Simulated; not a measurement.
# Ga, PBE: a self-consistent calculation at fixed positions

Program: an electronic-structure code (development build), plane waves with its own PAW datasets. The system is an isolated atom, molecule or cluster in a periodic box.

## Input

Lengths are in Å, energies in eV and positions fractional. Keys for the starting density, mixing and convergence are left out.

```yaml
crystal:
  lattice:
    - [10.295885, 0.0, 0.0]
    - [0.0, 10.549993, 0.0]
    - [0.0, 0.0, 8.819141]
  atoms:
    - { symbol: Ga, position: [0.966649, 0.501143, 0.439565] }
kpoints:
  mp_grid: { grid: [1, 1, 1], shift: [0.0, 0.0, 0.0] }
magnetization:
  spin_polarized: false
scf:
  occupations: { method: fermi_dirac, width: 0.0557 }
  lower_state_search: "off"
hamiltonian:
  pseudopotentials: { kind: paw }
  xc: pbe
basis:
  ecutwfc: 420
```

## Result

- Free energy: -3780.2557 eV per cell, -3780.2557 eV per atom (its zero depends on the PAW datasets)
- Energy extrapolated to zero smearing: -3780.1807 eV per cell
- Valence electrons: 13
- k-points at the start of the run: 1
- Spin: not polarised

Electrons near each atom are the smooth valence density's integral over a sphere (radii in Å: Ga 1.40). The spheres may overlap, only waves up to 11 Å⁻¹ are summed, and the values aren't ionic charges.

| Atom | Electrons |
|---|---|
| Ga 1 | 11.48 |

Long-wave Fourier components of the smooth valence density, as its integral over the cell times exp(-iG·r), in electrons:

| h k l | d, Å | Re | Im |
|---|---|---|---|
| 0 1 0 | 10.550 | -12.4 | 0.09 |
| 1 0 0 | 10.296 | 12.2 | 2.58 |
| 0 0 1 | 8.819 | -11.4 | -4.55 |
| 1 1 0 | 7.369 | -11.7 | -2.40 |
| 1 -1 0 | 7.369 | -11.7 | -2.57 |
| 0 1 1 | 6.766 | 11.0 | 4.30 |
| 0 1 -1 | 6.766 | 10.9 | -4.45 |
| 1 0 1 | 6.698 | -9.79 | -6.55 |
| 1 0 -1 | 6.698 | -11.6 | 2.00 |
| 1 1 1 | 5.655 | 9.50 | 6.26 |
| 1 1 -1 | 5.655 | 11.2 | -2.01 |
| 1 -1 1 | 5.655 | 9.42 | 6.39 |
| 1 -1 -1 | 5.655 | 11.2 | -1.85 |
| 0 2 0 | 5.275 | 11.2 | -0.16 |

This state isn't known to be the ground state.
